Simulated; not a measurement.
# K2HO2, a composed functional: a self-consistent calculation at fixed positions

Program: an electronic-structure code (development build), plane waves with its own PAW datasets. The cell is a known structure type with other elements put in, at an estimated volume. It was generated, and needn't be a real material.

## Input

Lengths are in Å, energies in eV and positions fractional. Keys for the starting density, mixing and convergence are left out.

```yaml
crystal:
  lattice:
    - [0.0, 3.675161, 0.0]
    - [3.675161, 0.0, 0.0]
    - [1.837581, 1.837581, -6.493283]
  atoms:
    - { symbol: K, position: [0.331, 0.331, 0.338] }
    - { symbol: K, position: [0.669, 0.669, 0.662] }
    - { symbol: H, position: [0.0, 0.0, 0.0] }
    - { symbol: O, position: [0.141, 0.141, 0.718] }
    - { symbol: O, position: [0.859, 0.859, 0.282] }
kpoints:
  mp_grid: { grid: [5, 5, 3], shift: [0.0, 0.0, 0.5] }
magnetization:
  spin_polarized: false
scf:
  occupations: { method: fermi_dirac }
  lower_state_search: "off"
hamiltonian:
  pseudopotentials: { kind: paw }
  xc:
    exchange: { pbe: { weight: 1.0, kappa: 0.791, mu: 0.212 } }
    correlation: pbe
basis:
  ecutwfc: 420
```

## Result

- Free energy: -4217.9603 eV per cell, -843.5921 eV per atom (its zero depends on the PAW datasets)
- Energy extrapolated to zero smearing: -4217.8513 eV per cell
- Valence electrons: 31
- k-points at the start of the run: 24
- Spin: not polarised

Electrons near each atom are the smooth valence density's integral over a sphere (radii in Å: K 1.40, H 0.66, O 0.95). The spheres may overlap, only waves up to 11 Å⁻¹ are summed, and the values aren't ionic charges.

| Atom | Electrons |
|---|---|
| K 1 | 7.95 |
| K 2 | 7.95 |
| H 3 | 0.39 |
| O 4 | 5.42 |
| O 5 | 5.42 |

Long-wave Fourier components of the smooth valence density, as its integral over the cell times exp(-iG·r), in electrons:

| h k l | d, Å | Re | Im |
|---|---|---|---|
| 0 0 1 | 6.493 | -9.53 | 0.00 |
| 0 1 0 | 3.536 | 1.25 | 0.00 |
| 0 1 1 | 3.536 | 1.25 | 0.00 |
| 1 0 0 | 3.536 | 1.25 | 0.00 |
| 1 0 1 | 3.536 | 1.25 | 0.00 |
| 0 0 2 | 3.247 | -13.1 | 0.00 |
| 0 1 2 | 2.802 | 2.44 | 0.00 |
| 0 1 -1 | 2.802 | 2.44 | 0.00 |
| 1 0 2 | 2.802 | 2.44 | 0.00 |
| 1 0 -1 | 2.802 | 2.44 | 0.00 |
| 1 1 1 | 2.599 | 17.1 | 0.00 |
| 1 -1 0 | 2.599 | 17.1 | 0.00 |
| 1 1 0 | 2.413 | -5.33 | 0.00 |
| 1 1 2 | 2.413 | -5.33 | 0.00 |

This state isn't known to be the ground state.
